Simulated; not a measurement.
# NbC, a composed functional: a self-consistent calculation at fixed positions

Program: an electronic-structure code (development build), plane waves with its own PAW datasets. The cell matches entry 1011323 of the Crystallography Open Database, at 1.002 times its volume per atom.

## Input

Lengths are in Å, energies in eV and positions fractional. Keys for the starting density, mixing and convergence are left out.

```yaml
crystal:
  lattice:
    - [0.0, 2.2015458, 2.2015458]
    - [2.2015458, 0.0, 2.2015458]
    - [2.2015458, 2.2015458, 0.0]
  atoms:
    - { symbol: Nb, position: [0.0, 0.0, 0.0], spin: 1.0 }
    - { symbol: C, position: [0.5, 0.5, 0.5] }
kpoints:
  mp_grid: { grid: [4, 4, 4], shift: [0, 0, 0] }
magnetization:
  spin_polarized: true
scf:
  occupations: { method: fermi_dirac, width: 0.0979 }
hamiltonian:
  pseudopotentials: { kind: paw }
  xc:
    exchange: pbe
    correlation: pbe
    exx: { coeff: 0.116, omega: 0.233 }
basis:
  ecutwfc: 420
```

## Result

The hybrid ran on the mesh above. Its free energy and density were then corrected to a 7×7×7 mesh, by adding the change that a PBE run showed between the two meshes.

- Free energy: -4805.2810 eV per cell, -2402.6405 eV per atom (its zero depends on the PAW datasets)
- Valence electrons: 17
- k-points at the start of the run: 8
- Spin: collinear, with every site's spin moment under 0.01 μB

Electrons near each atom are the smooth valence density's integral over a sphere (radii in Å: Nb 1.40, C 1.06). The spheres may overlap, only waves up to 11 Å⁻¹ are summed, and the values aren't ionic charges.

| Atom | Electrons |
|---|---|
| Nb 1 | 11.83 |
| C 2 | 4.10 |

Long-wave Fourier components of the smooth valence density, as its integral over the cell times exp(-iG·r), in electrons:

| h k l | d, Å | Re | Im |
|---|---|---|---|
| 0 0 1 | 2.542 | 3.52 | 0.00 |
| 0 1 0 | 2.542 | 3.52 | 0.00 |
| 1 0 0 | 2.542 | 3.52 | 0.00 |
| 1 1 1 | 2.542 | 3.52 | 0.00 |
| 0 1 1 | 2.201 | 5.92 | 0.00 |
| 1 0 1 | 2.201 | 5.92 | 0.00 |
| 1 1 0 | 2.201 | 5.92 | 0.00 |
| 0 1 -1 | 1.557 | 2.54 | 0.00 |
| 1 0 -1 | 1.557 | 2.54 | 0.00 |
| 1 1 2 | 1.557 | 2.54 | 0.00 |
| 1 2 1 | 1.557 | 2.54 | 0.00 |
| 1 -1 0 | 1.557 | 2.54 | 0.00 |
| 2 1 1 | 1.557 | 2.54 | 0.00 |
| 1 1 -1 | 1.328 | 0.92 | 0.00 |

This state isn't known to be the ground state.
